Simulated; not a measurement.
# Sr2Ni4P8As, PBE: a self-consistent calculation at fixed positions

Program: an electronic-structure code (development build), plane waves with its own PAW datasets. The cell is a crystal's, with a point defect. It was generated, and needn't be a real material.

## Input

Lengths are in Å, energies in eV and positions fractional. Keys for the starting density, mixing and convergence are left out.

```yaml
crystal:
  lattice:
    - [-5.440809, -0.002369, 0.003551]
    - [2.713922, 0.004192, 9.928331]
    - [2.722585, 4.984932, -0.000259]
  atoms:
    - { symbol: Sr, position: [0.662708, 0.258998, 0.258152] }
    - { symbol: Sr, position: [0.382204, 0.760649, 0.745099] }
    - { symbol: Ni, position: [0.023208, 0.00457, 0.257595] }
    - { symbol: Ni, position: [0.244021, 0.480573, 0.226754] }
    - { symbol: Ni, position: [0.97989, 0.99027, 0.752402] }
    - { symbol: Ni, position: [0.744817, 0.510636, 0.730036] }
    - { symbol: P, position: [0.338117, 0.141991, 0.631628] }
    - { symbol: P, position: [0.781377, 0.126667, 0.843183] }
    - { symbol: P, position: [0.030111, 0.364905, 0.869148] }
    - { symbol: P, position: [0.316871, 0.37171, 0.647528] }
    - { symbol: P, position: [0.688105, 0.870379, 0.335467] }
    - { symbol: P, position: [0.205254, 0.868944, 0.129069] }
    - { symbol: P, position: [0.954984, 0.637573, 0.138459] }
    - { symbol: P, position: [0.716695, 0.640998, 0.378577] }
    - { symbol: As, position: [0.993179, 0.483323, 0.538787] }
kpoints:
  mp_grid: { grid: [4, 2, 4], shift: [0.5, 0.0, 0.5] }
magnetization:
  spin_polarized: false
scf:
  occupations: { method: fermi_dirac, width: 0.1424 }
  lower_state_search: "off"
hamiltonian:
  pseudopotentials: { kind: paw }
  xc: pbe
basis:
  ecutwfc: 420
```

## Result

- Free energy: -41352.1171 eV per cell, -2756.8078 eV per atom (its zero depends on the PAW datasets)
- Energy extrapolated to zero smearing: -41351.8748 eV per cell
- Valence electrons: 147
- k-points at the start of the run: 16
- Spin: not polarised

Electrons near each atom are the smooth valence density's integral over a sphere (radii in Å: Sr 1.40, Ni 1.38, P 1.39, As 1.40). The spheres may overlap, only waves up to 11 Å⁻¹ are summed, and the values aren't ionic charges.

| Atom | Electrons |
|---|---|
| Sr 1 | 8.12 |
| Sr 2 | 8.05 |
| Ni 3 | 17.85 |
| Ni 4 | 17.86 |
| Ni 5 | 17.75 |
| Ni 6 | 18.23 |
| P 7 | 4.69 |
| P 8 | 4.75 |
| P 9 | 5.27 |
| P 10 | 4.95 |
| P 11 | 4.73 |
| P 12 | 4.67 |
| P 13 | 4.65 |
| P 14 | 4.89 |
| As 15 | 15.19 |

Long-wave Fourier components of the smooth valence density, as its integral over the cell times exp(-iG·r), in electrons:

| h k l | d, Å | Re | Im |
|---|---|---|---|
| 0 1 0 | 9.930 | -13.7 | -1.76 |
| 0 0 1 | 4.984 | -12.9 | 3.32 |
| 0 2 0 | 4.965 | 58.9 | 7.38 |
| 1 0 -1 | 4.646 | 16.2 | -4.74 |
| 1 -1 -1 | 4.644 | -11.5 | 6.61 |
| 1 0 0 | 4.643 | 38.3 | 2.26 |
| 1 -1 0 | 4.640 | 13.5 | 0.05 |
| 0 1 1 | 4.455 | 8.28 | -1.28 |
| 0 1 -1 | 4.453 | 14.2 | 4.07 |
| 1 1 -1 | 3.876 | -15.0 | 7.08 |
| 1 1 0 | 3.875 | 16.7 | -2.39 |
| 1 -2 -1 | 3.872 | 20.4 | -5.05 |
| 1 -2 0 | 3.869 | 36.3 | -3.37 |
| 0 2 1 | 3.518 | -7.37 | 2.59 |

This state isn't known to be the ground state.
